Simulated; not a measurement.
# Ti4Si2O8, a composed functional: a self-consistent calculation at fixed positions

Program: an electronic-structure code (development build), plane waves with its own PAW datasets. The cell is a known structure type with other elements put in, at an estimated volume. It was generated, and needn't be a real material.

## Input

Lengths are in Å, energies in eV and positions fractional. Keys for the starting density, mixing and convergence are left out.

```yaml
crystal:
  lattice:
    - [0.0, 4.34519476, 4.34519476]
    - [4.34519476, 0.0, 4.34519476]
    - [4.34519476, 4.34519476, 0.0]
  atoms:
    - { symbol: Ti, position: [0.625, 0.625, 0.625] }
    - { symbol: Ti, position: [0.125, 0.625, 0.625] }
    - { symbol: Ti, position: [0.625, 0.625, 0.125] }
    - { symbol: Ti, position: [0.625, 0.125, 0.625] }
    - { symbol: Si, position: [0.0, 0.0, 0.0] }
    - { symbol: Si, position: [0.25, 0.25, 0.25] }
    - { symbol: O, position: [0.3654, 0.3654, 0.3654] }
    - { symbol: O, position: [0.3462, 0.8846, 0.8846] }
    - { symbol: O, position: [0.3654, 0.3654, 0.9038] }
    - { symbol: O, position: [0.8846, 0.3462, 0.8846] }
    - { symbol: O, position: [0.9038, 0.3654, 0.3654] }
    - { symbol: O, position: [0.8846, 0.8846, 0.8846] }
    - { symbol: O, position: [0.3654, 0.9038, 0.3654] }
    - { symbol: O, position: [0.8846, 0.8846, 0.3462] }
kpoints:
  mp_grid: { grid: [4, 4, 4], shift: [0.0, 0.0, 0.0] }
magnetization:
  spin_polarized: false
scf:
  occupations: { method: fermi_dirac }
  lower_state_search: "off"
hamiltonian:
  pseudopotentials: { kind: paw }
  xc: { exchange: r2scan, correlation: pbe }
basis:
  ecutwfc: 500
```

## Result

- Free energy: -15858.7346 eV per cell, -1132.7668 eV per atom (its zero depends on the PAW datasets)
- Energy extrapolated to zero smearing: -15858.5829 eV per cell
- Valence electrons: 104
- k-points at the start of the run: 8
- Spin: not polarised

Electrons near each atom are the smooth valence density's integral over a sphere (radii in Å: Ti 1.40, Si 1.40, O 0.95). The spheres may overlap, only waves up to 11 Å⁻¹ are summed, and the values aren't ionic charges.

| Atom | Electrons |
|---|---|
| Ti 1 | 10.80 |
| Ti 2 | 10.80 |
| Ti 3 | 10.80 |
| Ti 4 | 10.80 |
| Si 5 | 5.49 |
| Si 6 | 5.49 |
| O 7 | 5.80 |
| O 8 | 5.80 |
| O 9 | 5.80 |
| O 10 | 5.80 |
| O 11 | 5.80 |
| O 12 | 5.80 |
| O 13 | 5.80 |
| O 14 | 5.80 |

Long-wave Fourier components of the smooth valence density, as its integral over the cell times exp(-iG·r), in electrons:

| h k l | d, Å | Re | Im |
|---|---|---|---|
| 0 0 1 | 5.017 | -8.65 | 8.65 |
| 0 1 0 | 5.017 | -8.65 | 8.65 |
| 1 0 0 | 5.017 | -8.65 | 8.65 |
| 1 1 1 | 5.017 | -8.65 | -8.65 |
| 0 1 -1 | 3.072 | 2.50 | 0.00 |
| 1 0 -1 | 3.072 | 2.50 | 0.00 |
| 1 1 2 | 3.072 | 2.50 | 0.00 |
| 1 2 1 | 3.072 | 2.50 | 0.00 |
| 1 -1 0 | 3.072 | 2.50 | 0.00 |
| 2 1 1 | 3.072 | 2.50 | 0.00 |
| 0 1 2 | 2.620 | 10.4 | 10.4 |
| 0 2 1 | 2.620 | 10.4 | 10.4 |
| 1 0 2 | 2.620 | 10.4 | 10.4 |
| 1 1 -1 | 2.620 | 10.4 | -10.4 |

This state isn't known to be the ground state.
